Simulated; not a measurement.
# I2N2Ca4, r2SCAN: a self-consistent calculation at fixed positions

Program: an electronic-structure code (development build), plane waves with its own PAW datasets. The cell is disordered. It was generated, and needn't be a real material.

## Input

Lengths are in Å, energies in eV and positions fractional. Keys for the starting density, mixing and convergence are left out.

```yaml
crystal:
  lattice:
    - [7.005984, 0.47373, 0.075427]
    - [-0.100688, 5.487733, 0.145507]
    - [0.266225, -0.615679, 7.997809]
  atoms:
    - { symbol: I, position: [0.018717, 0.542977, 0.516156] }
    - { symbol: I, position: [0.390223, 0.304771, 0.283791] }
    - { symbol: "N", position: [0.984242, 0.040312, 0.43726] }
    - { symbol: "N", position: [0.876032, 0.961254, 0.730588] }
    - { symbol: Ca, position: [0.54605, 0.801809, 0.515223] }
    - { symbol: Ca, position: [0.393942, 0.294793, 0.837225] }
    - { symbol: Ca, position: [0.161864, 0.816179, 0.106822] }
    - { symbol: Ca, position: [0.669995, 0.788659, 0.045939] }
kpoints:
  mp_grid: { grid: [3, 4, 3], shift: [0.0, 0.0, 0.5] }
magnetization:
  spin_polarized: false
scf:
  occupations: { method: fermi_dirac, width: 0.022 }
  lower_state_search: "off"
hamiltonian:
  pseudopotentials: { kind: paw }
  xc: r2scan
basis:
  ecutwfc: 500
```

## Result

- Free energy: -23104.9090 eV per cell, -2888.1136 eV per atom (its zero depends on the PAW datasets)
- Energy extrapolated to zero smearing: -23104.9027 eV per cell
- Valence electrons: 84
- k-points at the start of the run: 19
- Spin: not polarised

Electrons near each atom are the smooth valence density's integral over a sphere (radii in Å: I 1.40, N 1.02, Ca 1.40). The spheres may overlap, only waves up to 11 Å⁻¹ are summed, and the values aren't ionic charges.

| Atom | Electrons |
|---|---|
| I 1 | 14.94 |
| I 2 | 15.07 |
| N 3 | 4.21 |
| N 4 | 4.20 |
| Ca 5 | 8.22 |
| Ca 6 | 8.25 |
| Ca 7 | 8.28 |
| Ca 8 | 8.28 |

Long-wave Fourier components of the smooth valence density, as the integral over the cell of the density times exp(-iG·r), in electrons:

| h k l | d, Å | Re | Im |
|---|---|---|---|
| 0 0 1 | 8.009 | -12.7 | -10.2 |
| 1 0 0 | 7.008 | -2.83 | -10.2 |
| 0 1 0 | 5.476 | -4.12 | 5.14 |
| 1 0 1 | 5.385 | -22.7 | 5.49 |
| 1 0 -1 | 5.169 | -2.63 | -6.81 |
| 0 1 -1 | 4.636 | 12.8 | -0.24 |
| 1 1 0 | 4.427 | -16.5 | 20.1 |
| 0 1 1 | 4.413 | 7.01 | 3.51 |
| 1 -1 0 | 4.211 | 12.2 | -2.77 |
| 0 0 2 | 4.004 | 10.2 | -0.72 |
| 1 1 -1 | 3.902 | 7.18 | 2.06 |
| 1 1 1 | 3.847 | 12.3 | -0.58 |
| 1 -1 1 | 3.832 | 3.58 | -10.8 |
| 1 -1 -1 | 3.631 | 16.9 | -2.59 |

This state isn't known to be the ground state.
